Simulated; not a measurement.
# As6V7Ta, r2SCAN: a self-consistent calculation at fixed positions

Program: an electronic-structure code (development build), plane waves with its own PAW datasets. The cell is a crystal's, with a point defect. It was generated, and needn't be a real material.

## Input

Lengths are in Å, energies in eV and positions fractional. Keys for the starting density, mixing and convergence are left out.

```yaml
crystal:
  lattice:
    - [0.037058, 3.381377, -0.124077]
    - [7.160142, -1.615733, 0.406165]
    - [1.307896, 0.350271, -9.263923]
  atoms:
    - { symbol: As, position: [0.074584, 0.122697, 0.729968] }
    - { symbol: As, position: [0.924606, 0.852733, 0.283715] }
    - { symbol: V, position: [0.998994, 0.998245, 0.994748] }
    - { symbol: As, position: [0.822802, 0.6249, 0.673508] }
    - { symbol: As, position: [0.241068, 0.344402, 0.364759] }
    - { symbol: V, position: [0.992705, 0.977555, 0.482241] }
    - { symbol: V, position: [0.495968, 0.892497, 0.719756] }
    - { symbol: V, position: [0.64231, 0.115559, 0.286307] }
    - { symbol: V, position: [0.172668, 0.431919, 0.818132] }
    - { symbol: Ta, position: [0.721353, 0.562358, 0.184896] }
    - { symbol: As, position: [0.358568, 0.712134, 0.991621] }
    - { symbol: As, position: [0.647317, 0.303159, 0.002698] }
    - { symbol: V, position: [0.646906, 0.309108, 0.523743] }
    - { symbol: V, position: [0.331725, 0.688174, 0.446193] }
kpoints:
  mp_grid: { grid: [6, 3, 2], shift: [0.0, 0.0, 0.0] }
magnetization:
  spin_polarized: false
scf:
  occupations: { method: fermi_dirac }
  lower_state_search: "off"
hamiltonian:
  pseudopotentials: { kind: paw }
  xc: r2scan
basis:
  ecutwfc: 500
```

## Result

- Free energy: -59553.7320 eV per cell, -4253.8380 eV per atom (its zero depends on the PAW datasets)
- Energy extrapolated to zero smearing: -59553.5178 eV per cell
- Valence electrons: 194
- k-points at the start of the run: 20
- Spin: not polarised

Electrons near each atom are the smooth valence density's integral over a sphere (radii in Å: As 1.40, V 1.40, Ta 1.40). The spheres may overlap, only waves up to 11 Å⁻¹ are summed, and the values aren't ionic charges.

| Atom | Electrons |
|---|---|
| As 1 | 14.55 |
| As 2 | 14.96 |
| V 3 | 11.92 |
| As 4 | 14.38 |
| As 5 | 14.90 |
| V 6 | 12.64 |
| V 7 | 12.34 |
| V 8 | 12.39 |
| V 9 | 12.29 |
| Ta 10 | 11.36 |
| As 11 | 14.30 |
| As 12 | 14.27 |
| V 13 | 12.46 |
| V 14 | 12.23 |

Long-wave Fourier components of the smooth valence density, as its integral over the cell times exp(-iG·r), in electrons:

| h k l | d, Å | Re | Im |
|---|---|---|---|
| 0 0 1 | 9.297 | -11.2 | -0.27 |
| 0 1 0 | 7.156 | 4.67 | 0.78 |
| 0 1 1 | 5.939 | -3.69 | 0.13 |
| 0 1 -1 | 5.436 | -5.55 | 2.55 |
| 0 0 2 | 4.648 | -0.81 | 13.5 |
| 0 1 2 | 4.072 | 6.11 | -1.59 |
| 0 1 -2 | 3.745 | -15.6 | -5.17 |
| 0 2 0 | 3.578 | -6.08 | 4.49 |
| 0 2 1 | 3.446 | 9.35 | 5.92 |
| 1 0 0 | 3.293 | 7.51 | 5.16 |
| 1 -1 0 | 3.275 | 14.4 | 2.70 |
| 0 2 -1 | 3.241 | -5.39 | -9.76 |
| 1 0 1 | 3.199 | 5.24 | 5.56 |
| 1 -1 1 | 3.139 | -16.4 | -2.62 |

This state isn't known to be the ground state.
